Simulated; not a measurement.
# Be8Fe4, PBE: a self-consistent calculation at fixed positions

Program: an electronic-structure code (development build), plane waves with its own PAW datasets. The cell is strained, with displaced atoms. It was generated, and needn't be a real material.

## Input

Lengths are in Å, energies in eV and positions fractional. Keys for the starting density, mixing and convergence are left out.

```yaml
crystal:
  lattice:
    - [4.396104, -0.031973, -0.167263]
    - [-2.225741, 3.82398, 0.098326]
    - [-0.272143, 0.027607, 6.84587]
  atoms:
    - { symbol: Be, position: [0.843701, 0.672476, 0.24074] }
    - { symbol: Be, position: [0.166144, 0.832117, 0.751629] }
    - { symbol: Be, position: [0.330316, 0.16833, 0.237532] }
    - { symbol: Be, position: [0.174585, 0.357269, 0.731477] }
    - { symbol: Be, position: [0.841247, 0.16744, 0.242029] }
    - { symbol: Be, position: [0.667773, 0.831993, 0.757454] }
    - { symbol: Be, position: [0.004941, 0.985134, 0.002154] }
    - { symbol: Be, position: [0.000241, 0.995815, 0.499311] }
    - { symbol: Fe, position: [0.337932, 0.663454, 0.066493] }
    - { symbol: Fe, position: [0.675297, 0.33674, 0.567003] }
    - { symbol: Fe, position: [0.336256, 0.67106, 0.424527] }
    - { symbol: Fe, position: [0.655163, 0.308483, 0.933043] }
kpoints:
  mp_grid: { grid: [5, 5, 3], shift: [0.5, 0.5, 0.0] }
magnetization:
  spin_polarized: false
scf:
  occupations: { method: fermi_dirac }
  lower_state_search: "off"
hamiltonian:
  pseudopotentials: { kind: paw }
  xc: pbe
basis:
  ecutwfc: 420
```

## Result

- Free energy: -18664.7258 eV per cell, -1555.3938 eV per atom (its zero depends on the PAW datasets)
- Energy extrapolated to zero smearing: -18664.4766 eV per cell
- Valence electrons: 80
- k-points at the start of the run: 38
- Spin: not polarised

Electrons near each atom are the smooth valence density's integral over a sphere (radii in Å: Be 1.31, Fe 1.40). The spheres may overlap, only waves up to 11 Å⁻¹ are summed, and the values aren't ionic charges.

| Atom | Electrons |
|---|---|
| Be 1 | 2.38 |
| Be 2 | 2.36 |
| Be 3 | 2.39 |
| Be 4 | 2.32 |
| Be 5 | 2.36 |
| Be 6 | 2.33 |
| Be 7 | 2.41 |
| Be 8 | 2.29 |
| Fe 9 | 15.81 |
| Fe 10 | 15.73 |
| Fe 11 | 15.75 |
| Fe 12 | 15.77 |

Long-wave Fourier components of the smooth valence density, as its integral over the cell times exp(-iG·r), in electrons:

| h k l | d, Å | Re | Im |
|---|---|---|---|
| 0 0 1 | 6.830 | 0.58 | -0.71 |
| 1 -1 0 | 3.824 | -23.6 | 0.94 |
| 0 1 0 | 3.808 | -21.2 | -0.45 |
| 1 0 0 | 3.777 | -23.3 | 0.02 |
| 1 -1 -1 | 3.443 | -16.2 | 1.20 |
| 0 0 2 | 3.415 | 28.4 | 0.40 |
| 1 0 -1 | 3.398 | 14.7 | -1.07 |
| 0 1 1 | 3.336 | 17.8 | -0.07 |
| 0 1 -1 | 3.316 | -15.2 | -1.43 |
| 1 -1 1 | 3.240 | 15.8 | 0.15 |
| 1 0 1 | 3.220 | -17.4 | -0.52 |
| 1 -1 -2 | 2.642 | -13.0 | 0.97 |
| 1 0 -2 | 2.617 | -14.7 | 2.08 |
| 0 1 2 | 2.551 | -12.4 | 0.14 |

This state isn't known to be the ground state.
